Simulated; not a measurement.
# Sn4Li5Tl2, r2SCAN: a self-consistent calculation at fixed positions

Program: an electronic-structure code (development build), plane waves with its own PAW datasets. The cell is a stack of two films. It was generated, and needn't be a real material.

## Input

Lengths are in Å, energies in eV and positions fractional. Keys for the starting density, mixing and convergence are left out.

```yaml
crystal:
  lattice:
    - [6.856949, -0.073848, 0.006409]
    - [0.046798, -4.409775, 0.020702]
    - [0.006974, -0.035549, 7.596141]
  atoms:
    - { symbol: Sn, position: [0.119189, 0.732884, 0.338702] }
    - { symbol: Sn, position: [0.744237, 0.692579, 0.17506] }
    - { symbol: Li, position: [0.419447, 0.200794, 0.260181] }
    - { symbol: Li, position: [0.462414, 0.651042, 0.448486] }
    - { symbol: Li, position: [0.384596, 0.647208, 0.057613] }
    - { symbol: Li, position: [0.065227, 0.174923, 0.119447] }
    - { symbol: Li, position: [0.808246, 0.188055, 0.381065] }
    - { symbol: Tl, position: [0.064475, 0.391475, 0.862173] }
    - { symbol: Sn, position: [0.822396, 0.910653, 0.641255] }
    - { symbol: Sn, position: [0.327382, 0.886777, 0.647284] }
    - { symbol: Tl, position: [0.554038, 0.40436, 0.862215] }
kpoints:
  mp_grid: { grid: [3, 4, 3], shift: [0.5, 0.0, 0.5] }
magnetization:
  spin_polarized: false
scf:
  occupations: { method: fermi_dirac, width: 0.0551 }
  lower_state_search: "off"
hamiltonian:
  pseudopotentials: { kind: paw }
  xc: r2scan
basis:
  ecutwfc: 500
```

## Result

- Free energy: -48094.8066 eV per cell, -4372.2551 eV per atom (its zero depends on the PAW datasets)
- Energy extrapolated to zero smearing: -48094.7871 eV per cell
- Valence electrons: 97
- k-points at the start of the run: 19
- Spin: not polarised

Electrons near each atom are the smooth valence density's integral over a sphere (radii in Å: Sn 1.40, Li 1.40, Tl 1.40). The spheres may overlap, only waves up to 11 Å⁻¹ are summed, and the values aren't ionic charges.

| Atom | Electrons |
|---|---|
| Sn 1 | 12.38 |
| Sn 2 | 12.30 |
| Li 3 | 2.62 |
| Li 4 | 3.41 |
| Li 5 | 3.21 |
| Li 6 | 3.20 |
| Li 7 | 2.99 |
| Tl 8 | 11.36 |
| Sn 9 | 12.20 |
| Sn 10 | 12.34 |
| Tl 11 | 11.39 |

Long-wave Fourier components of the smooth valence density, as its integral over the cell times exp(-iG·r), in electrons:

| h k l | d, Å | Re | Im |
|---|---|---|---|
| 0 0 1 | 7.596 | -1.74 | 7.39 |
| 1 0 0 | 6.856 | 4.56 | 1.21 |
| 1 0 1 | 5.094 | 0.10 | -0.67 |
| 1 0 -1 | 5.085 | -6.14 | 11.1 |
| 0 1 0 | 4.409 | -3.15 | 19.1 |
| 0 1 1 | 3.829 | -7.96 | -9.95 |
| 0 0 2 | 3.798 | -15.9 | -0.95 |
| 0 1 -1 | 3.798 | -31.2 | -19.4 |
| 1 1 0 | 3.745 | 2.38 | 1.60 |
| 1 -1 0 | 3.673 | 3.20 | -2.25 |
| 2 0 0 | 3.428 | -4.66 | -1.36 |
| 1 1 1 | 3.371 | -5.41 | -3.94 |
| 1 1 -1 | 3.347 | -10.6 | -8.87 |
| 1 0 2 | 3.325 | 7.28 | 2.41 |

This state isn't known to be the ground state.
